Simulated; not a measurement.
# LuRu2Ge, r2SCAN: a self-consistent calculation at fixed positions

Program: an electronic-structure code (development build), plane waves with its own PAW datasets. The cell is a known structure type with other elements put in, then strained and with its atoms displaced. It was generated, and needn't be a real material.

## Input

Lengths are in Å, energies in eV and positions fractional. Keys for the starting density, mixing and convergence are left out.

```yaml
crystal:
  lattice:
    - [0.052725, 3.075539, 3.118646]
    - [3.225851, -0.002771, 3.174142]
    - [3.191225, 3.096408, 0.031856]
  atoms:
    - { symbol: Lu, position: [0.488119, 0.51147, 0.53198] }
    - { symbol: Ru, position: [0.237887, 0.250599, 0.255155] }
    - { symbol: Ru, position: [0.729298, 0.741192, 0.773981] }
    - { symbol: Ge, position: [0.022443, 0.996112, 0.992563] }
kpoints:
  mp_grid: { grid: [5, 5, 5], shift: [0.5, 0.5, 0.5] }
magnetization:
  spin_polarized: false
scf:
  occupations: { method: gaussian, width: 0.0881 }
  lower_state_search: "off"
hamiltonian:
  pseudopotentials: { kind: paw }
  xc: r2scan
basis:
  ecutwfc: 500
```

## Result

- Free energy: -30829.3902 eV per cell, -7707.3475 eV per atom (its zero depends on the PAW datasets)
- Energy extrapolated to zero smearing: -30829.3824 eV per cell
- Valence electrons: 71
- k-points at the start of the run: 63
- Spin: not polarised

Electrons near each atom are the smooth valence density's integral over a sphere (radii in Å: Lu 1.40, Ru 1.40, Ge 1.40). The spheres may overlap, only waves up to 11 Å⁻¹ are summed, and the values aren't ionic charges.

| Atom | Electrons |
|---|---|
| Lu 1 | 23.48 |
| Ru 2 | 15.31 |
| Ru 3 | 15.32 |
| Ge 4 | 13.21 |

Long-wave Fourier components of the smooth valence density, as its integral over the cell times exp(-iG·r), in electrons:

| h k l | d, Å | Re | Im |
|---|---|---|---|
| 0 1 0 | 3.652 | -9.07 | 1.63 |
| 1 1 1 | 3.647 | -8.14 | 3.03 |
| 0 0 1 | 3.600 | -6.68 | 4.17 |
| 1 0 0 | 3.568 | -9.01 | -2.95 |
| 0 1 1 | 3.181 | 6.73 | -2.76 |
| 1 1 0 | 3.130 | 7.54 | -3.73 |
| 1 0 1 | 3.087 | 7.27 | -3.39 |
| 1 2 1 | 2.263 | 35.5 | -3.23 |
| 1 1 2 | 2.222 | 34.2 | -6.29 |
| 1 -1 0 | 2.209 | 34.9 | 1.77 |
| 0 1 -1 | 2.206 | 34.8 | 3.17 |
| 1 0 -1 | 2.201 | 34.0 | 4.87 |
| 2 1 1 | 2.189 | 34.4 | -1.44 |
| 1 2 2 | 1.927 | -3.34 | 5.45 |

This state isn't known to be the ground state.
